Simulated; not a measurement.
# Hf2SiSnTe2, r2SCAN: a self-consistent calculation at fixed positions

Program: an electronic-structure code (development build), plane waves with its own PAW datasets. The cell is a crystal's, with a point defect. It was generated, and needn't be a real material.

## Input

Lengths are in Å, energies in eV and positions fractional. Keys for the starting density, mixing and convergence are left out.

```yaml
crystal:
  lattice:
    - [3.818327, -0.109468, 0.108743]
    - [-0.109468, 3.858391, -0.050139]
    - [0.288303, -0.132931, 10.074955]
  atoms:
    - { symbol: Hf, position: [0.993723, 0.499373, 0.218067] }
    - { symbol: Hf, position: [0.51497, 0.989683, 0.785053] }
    - { symbol: Si, position: [0.988197, 0.014058, 0.002354] }
    - { symbol: Sn, position: [0.509468, 0.506969, 0.001926] }
    - { symbol: Te, position: [0.987002, 0.516412, 0.64637] }
    - { symbol: Te, position: [0.491536, 0.008946, 0.361022] }
kpoints:
  mp_grid: { grid: [5, 5, 2], shift: [0.0, 0.0, 0.5] }
magnetization:
  spin_polarized: false
scf:
  occupations: { method: fermi_dirac }
  lower_state_search: "off"
hamiltonian:
  pseudopotentials: { kind: paw }
  xc: r2scan
basis:
  ecutwfc: 500
```

## Result

- Free energy: -52136.9744 eV per cell, -8689.4957 eV per atom (its zero depends on the PAW datasets)
- Energy extrapolated to zero smearing: -52136.9563 eV per cell
- Valence electrons: 102
- k-points at the start of the run: 25
- Spin: not polarised

Electrons near each atom are the smooth valence density's integral over a sphere (radii in Å: Hf 1.40, Si 1.40, Sn 1.40, Te 1.40). The spheres may overlap, only waves up to 11 Å⁻¹ are summed, and the values aren't ionic charges.

| Atom | Electrons |
|---|---|
| Hf 1 | 23.82 |
| Hf 2 | 23.84 |
| Si 3 | 3.46 |
| Sn 4 | 12.60 |
| Te 5 | 14.19 |
| Te 6 | 14.17 |

Long-wave Fourier components of the smooth valence density, as its integral over the cell times exp(-iG·r), in electrons:

| h k l | d, Å | Re | Im |
|---|---|---|---|
| 0 0 1 | 10.060 | 8.30 | 0.12 |
| 0 0 2 | 5.030 | -32.0 | 0.71 |
| 0 1 0 | 3.853 | -7.97 | 2.02 |
| 1 0 0 | 3.809 | -7.88 | 3.70 |
| 1 0 1 | 3.630 | -9.91 | -19.5 |
| 0 1 -1 | 3.627 | -5.14 | -20.6 |
| 0 1 1 | 3.570 | -10.4 | 20.9 |
| 1 0 -1 | 3.498 | -5.45 | 21.3 |
| 0 0 3 | 3.353 | 6.66 | -1.03 |
| 1 0 2 | 3.122 | -7.59 | -35.1 |
| 0 1 -2 | 3.094 | -7.01 | -34.4 |
| 0 1 2 | 3.024 | -4.99 | 32.1 |
| 1 0 -2 | 2.958 | -9.01 | 30.4 |
| 1 -1 0 | 2.788 | -41.5 | -0.48 |

This state isn't known to be the ground state.
